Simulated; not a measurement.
# SiO2H, a composed functional: a self-consistent calculation at fixed positions

Program: an electronic-structure code (development build), plane waves with its own PAW datasets. The system is an isolated atom, molecule or cluster in a periodic box.

## Input

Lengths are in Å, energies in eV and positions fractional. Keys for the starting density, mixing and convergence are left out.

```yaml
crystal:
  lattice:
    - [14.058414, 0.0, 0.0]
    - [0.0, 13.708173, 0.0]
    - [0.0, 0.0, 13.301112]
  atoms:
    - { symbol: Si, position: [0.501806648, 0.484604707, 0.50581137] }
    - { symbol: O, position: [0.413240085, 0.454303171, 0.563231999] }
    - { symbol: O, position: [0.490025764, 0.576201737, 0.436768001] }
    - { symbol: H, position: [0.586759915, 0.423798263, 0.504051725] }
kpoints:
  mp_grid: { grid: [1, 1, 1], shift: [0.0, 0.0, 0.0] }
magnetization:
  spin_polarized: false
scf:
  occupations: { method: fermi_dirac, width: 0.0238 }
  lower_state_search: "off"
hamiltonian:
  pseudopotentials: { kind: paw }
  xc: { exchange: r2scan, correlation: pbe }
total_charge: 1
basis:
  ecutwfc: 500
```

## Result

- Free energy: -1777.2512 eV per cell, -444.3128 eV per atom (its zero depends on the PAW datasets)
- Energy extrapolated to zero smearing: -1777.2466 eV per cell
- Valence electrons: 16
- k-points at the start of the run: 1
- Spin: not polarised

Electrons near each atom are the smooth valence density's integral over a sphere (radii in Å: Si 1.40, O 0.95, H 0.66). The spheres may overlap, only waves up to 11 Å⁻¹ are summed, and the values aren't ionic charges.

| Atom | Electrons |
|---|---|
| Si 1 | 5.85 |
| O 2 | 5.53 |
| O 3 | 5.47 |
| H 4 | 0.70 |

Long-wave Fourier components of the smooth valence density, as its integral over the cell times exp(-iG·r), in electrons:

| h k l | d, Å | Re | Im |
|---|---|---|---|
| 1 0 0 | 14.058 | -14.6 | -2.98 |
| 0 1 0 | 13.708 | -14.6 | 0.35 |
| 0 0 1 | 13.301 | -14.7 | 0.12 |
| 1 1 0 | 9.815 | 12.9 | 2.16 |
| 1 -1 0 | 9.815 | 13.8 | 3.46 |
| 1 0 1 | 9.662 | 14.5 | 2.86 |
| 1 0 -1 | 9.662 | 12.4 | 2.44 |
| 0 1 1 | 9.546 | 15.1 | -0.55 |
| 0 1 -1 | 9.546 | 11.7 | 0.01 |
| 1 1 1 | 7.897 | -14.4 | -2.39 |
| 1 1 -1 | 7.897 | -9.31 | -1.53 |
| 1 -1 1 | 7.897 | -12.1 | -2.71 |
| 1 -1 -1 | 7.897 | -13.3 | -3.40 |
| 2 0 0 | 7.029 | 11.1 | 4.94 |

This state isn't known to be the ground state.
